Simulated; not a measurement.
# Br, PBE: a self-consistent calculation at fixed positions

Program: an electronic-structure code (development build), plane waves with its own PAW datasets. The system is an isolated atom, molecule or cluster in a periodic box.

## Input

Lengths are in Å, energies in eV and positions fractional. Keys for the starting density, mixing and convergence are left out.

```yaml
crystal:
  lattice:
    - [10.965581, 0.0, 0.0]
    - [0.0, 11.907579, 0.0]
    - [0.0, 0.0, 8.311328]
  atoms:
    - { symbol: Br, position: [0.174841, 0.779104, 0.830489] }
kpoints:
  mp_grid: { grid: [1, 1, 1], shift: [0.0, 0.0, 0.0] }
magnetization:
  spin_polarized: false
scf:
  occupations: { method: fermi_dirac }
  lower_state_search: "off"
hamiltonian:
  pseudopotentials: { kind: paw }
  xc: pbe
basis:
  ecutwfc: 420
```

## Result

- Free energy: -2781.8240 eV per cell, -2781.8240 eV per atom (its zero depends on the PAW datasets)
- Energy extrapolated to zero smearing: -2781.6888 eV per cell
- Valence electrons: 7
- k-points at the start of the run: 1
- Spin: not polarised

Electrons near each atom are the smooth valence density's integral over a sphere (radii in Å: Br 1.40). The spheres may overlap, only waves up to 11 Å⁻¹ are summed, and the values aren't ionic charges.

| Atom | Electrons |
|---|---|
| Br 1 | 5.71 |

Long-wave Fourier components of the smooth valence density, as its integral over the cell times exp(-iG·r), in electrons:

| h k l | d, Å | Re | Im |
|---|---|---|---|
| 0 1 0 | 11.908 | 1.20 | 6.48 |
| 1 0 0 | 10.966 | 2.96 | -5.81 |
| 0 0 1 | 8.311 | 3.00 | 5.41 |
| 1 1 0 | 8.066 | 5.89 | 1.75 |
| 1 -1 0 | 8.066 | -4.87 | -3.74 |
| 0 1 1 | 6.815 | -4.50 | 3.70 |
| 0 1 -1 | 6.815 | 5.53 | 1.85 |
| 1 0 1 | 6.624 | 5.77 | -0.19 |
| 1 0 -1 | 6.624 | -3.22 | -4.78 |
| 0 2 0 | 5.954 | -5.15 | 1.97 |
| 1 1 1 | 5.788 | 1.17 | 5.31 |
| 1 1 -1 | 5.788 | 3.88 | -3.81 |
| 1 -1 1 | 5.788 | 0.81 | -5.38 |
| 1 -1 -1 | 5.788 | -4.99 | 2.17 |

This state isn't known to be the ground state.
